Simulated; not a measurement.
# Sr2CrO4, PBE with spin-orbit coupling: a self-consistent calculation at fixed positions

Program: an electronic-structure code (development build), plane waves with its own PAW datasets. The cell is a known structure type with other elements put in, at an estimated volume. It was generated, and needn't be a real material.

## Input

Lengths are in Å, energies in eV and positions fractional. Keys for the starting density, mixing and convergence are left out.

```yaml
crystal:
  lattice:
    - [0.0, 3.8723288, 0.0]
    - [3.8723288, 0.0, 0.0]
    - [1.9361644, 1.9361644, -6.34236394]
  atoms:
    - { symbol: Sr, position: [0.35538, 0.35538, 0.28924] }
    - { symbol: Sr, position: [0.64462, 0.64462, 0.71076] }
    - { symbol: Cr, position: [0.0, 0.0, 0.0], spin: 3, spin_axis: [0.28027, 0.28027, -0.91809] }
    - { symbol: O, position: [0.5, 0.0, 0.0] }
    - { symbol: O, position: [0.0, 0.5, 0.0] }
    - { symbol: O, position: [0.1579, 0.1579, 0.6842] }
    - { symbol: O, position: [0.8421, 0.8421, 0.3158] }
kpoints:
  mp_grid: { grid: [5, 5, 3], shift: [0.5, 0.5, 0.5] }
magnetization:
  noncollinear: true
  spin_orbit: true
scf:
  occupations: { method: fermi_dirac }
hamiltonian:
  pseudopotentials: { kind: paw_fr }
  xc: pbe
total_charge: -1
basis:
  ecutwfc: 420
```

## Result

- Free energy: -12734.4153 eV per cell, -1819.2022 eV per atom (its zero depends on the PAW datasets)
- Energy extrapolated to zero smearing: -12734.4143 eV per cell
- Valence electrons: 59
- k-points at the start of the run: 24
- Spin: spinor wavefunctions
- Total spin moment of the cell: about (0.8, 0.8, -2.8) μB

Electrons near each atom are the smooth valence density's integral over a sphere (radii in Å: Sr 1.40, Cr 1.40, O 0.95). The spheres may overlap, only waves up to 11 Å⁻¹ are summed, and the values aren't ionic charges. The spin moments are the program's own, under a smooth weight round each atom that overlaps its neighbours', so an atom can show some of a neighbour's spin and they needn't add up to the total.

| Atom | Electrons | Spin moment (x, y, z), μB |
|---|---|---|
| Sr 1 | 8.17 | 0.00, 0.00, -0.01 |
| Sr 2 | 8.17 | 0.00, 0.00, -0.01 |
| Cr 3 | 14.50 | 0.69, 0.69, -2.25 |
| O 4 | 5.79 | 0.10, 0.10, -0.31 |
| O 5 | 5.79 | 0.10, 0.10, -0.31 |
| O 6 | 5.67 | 0.03, 0.03, -0.11 |
| O 7 | 5.67 | 0.03, 0.03, -0.11 |

Long-wave Fourier components of the smooth valence density, as its integral over the cell times exp(-iG·r), in electrons:

| h k l | d, Å | Re | Im |
|---|---|---|---|
| 0 0 1 | 6.342 | 15.5 | 0.00 |
| 0 1 0 | 3.704 | 8.90 | 0.00 |
| 0 1 1 | 3.704 | 8.90 | 0.00 |
| 1 0 0 | 3.704 | 8.90 | 0.00 |
| 1 0 1 | 3.704 | 8.90 | 0.00 |
| 0 0 2 | 3.171 | 3.88 | 0.00 |
| 0 1 2 | 2.856 | 8.30 | 0.00 |
| 0 1 -1 | 2.856 | 8.30 | 0.00 |
| 1 0 2 | 2.856 | 8.30 | 0.00 |
| 1 0 -1 | 2.856 | 8.30 | 0.00 |
| 1 1 1 | 2.738 | 17.1 | 0.00 |
| 1 -1 0 | 2.738 | 17.1 | 0.00 |
| 1 1 0 | 2.514 | -4.80 | 0.00 |
| 1 1 2 | 2.514 | -4.80 | 0.00 |

This state isn't known to be the ground state.
